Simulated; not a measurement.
# B8Os6Sc2, PBE: a self-consistent calculation at fixed positions

Program: an electronic-structure code (development build), plane waves with its own PAW datasets. The cell is strained, with displaced atoms. It was generated, and needn't be a real material.

## Input

Lengths are in Å, energies in eV and positions fractional. Keys for the starting density, mixing and convergence are left out.

```yaml
crystal:
  lattice:
    - [2.918058, 0.002521, 0.057416]
    - [1.453989, -5.954744, 0.0831]
    - [-0.19109, 0.090544, -9.867346]
  atoms:
    - { symbol: B, position: [0.602745, 0.70601, 0.751844] }
    - { symbol: B, position: [0.315581, 0.287655, 0.263391] }
    - { symbol: Os, position: [0.24263, 0.593901, 0.387043] }
    - { symbol: Os, position: [0.786275, 0.407436, 0.900801] }
    - { symbol: Os, position: [0.798594, 0.396459, 0.602231] }
    - { symbol: Os, position: [0.186449, 0.605932, 0.108791] }
    - { symbol: B, position: [0.387045, 0.260504, 0.74818] }
    - { symbol: B, position: [0.641481, 0.70341, 0.247021] }
    - { symbol: Sc, position: [0.518967, 0.985831, 0.995485] }
    - { symbol: Sc, position: [0.501439, 0.014524, 0.499914] }
    - { symbol: B, position: [0.191415, 0.676847, 0.887403] }
    - { symbol: B, position: [0.889652, 0.308397, 0.401903] }
    - { symbol: B, position: [0.84531, 0.291948, 0.110904] }
    - { symbol: B, position: [0.122894, 0.700365, 0.602007] }
    - { symbol: Os, position: [0.994584, 0.988192, 0.769935] }
    - { symbol: Os, position: [0.952758, 0.987237, 0.231779] }
kpoints:
  mp_grid: { grid: [6, 3, 2], shift: [0.5, 0.5, 0.0] }
magnetization:
  spin_polarized: false
scf:
  occupations: { method: fermi_dirac }
  lower_state_search: "off"
hamiltonian:
  pseudopotentials: { kind: paw }
  xc: pbe
basis:
  ecutwfc: 420
```

## Result

- Free energy: -73830.6229 eV per cell, -4614.4139 eV per atom (its zero depends on the PAW datasets)
- Energy extrapolated to zero smearing: -73830.5691 eV per cell
- Valence electrons: 142
- k-points at the start of the run: 18
- Spin: not polarised

Electrons near each atom are the smooth valence density's integral over a sphere (radii in Å: B 1.15, Os 1.40, Sc 1.40). The spheres may overlap, only waves up to 11 Å⁻¹ are summed, and the values aren't ionic charges.

| Atom | Electrons |
|---|---|
| B 1 | 3.12 |
| B 2 | 3.06 |
| Os 3 | 15.41 |
| Os 4 | 15.32 |
| Os 5 | 15.30 |
| Os 6 | 15.45 |
| B 7 | 3.29 |
| B 8 | 3.67 |
| Sc 9 | 10.05 |
| Sc 10 | 9.78 |
| B 11 | 3.30 |
| B 12 | 3.25 |
| B 13 | 3.01 |
| B 14 | 2.95 |
| Os 15 | 15.38 |
| Os 16 | 15.31 |

Long-wave Fourier components of the smooth valence density, as its integral over the cell times exp(-iG·r), in electrons:

| h k l | d, Å | Re | Im |
|---|---|---|---|
| 0 0 1 | 9.860 | 3.64 | -1.18 |
| 0 1 0 | 5.955 | -4.00 | 2.12 |
| 0 1 -1 | 5.140 | -10.6 | 1.88 |
| 0 1 1 | 5.057 | 16.4 | 4.62 |
| 0 0 2 | 4.930 | -2.03 | 1.01 |
| 0 1 -2 | 3.832 | -14.1 | -2.60 |
| 0 1 2 | 3.764 | -13.8 | -3.98 |
| 0 0 3 | 3.287 | -6.14 | 2.15 |
| 0 2 0 | 2.978 | 32.9 | 1.67 |
| 0 1 -3 | 2.900 | -20.8 | 0.92 |
| 0 2 -1 | 2.865 | 20.1 | 1.24 |
| 0 1 3 | 2.856 | 6.85 | -1.09 |
| 0 2 1 | 2.836 | -15.1 | 1.45 |
| 1 0 0 | 2.834 | 12.8 | 3.24 |

This state isn't known to be the ground state.
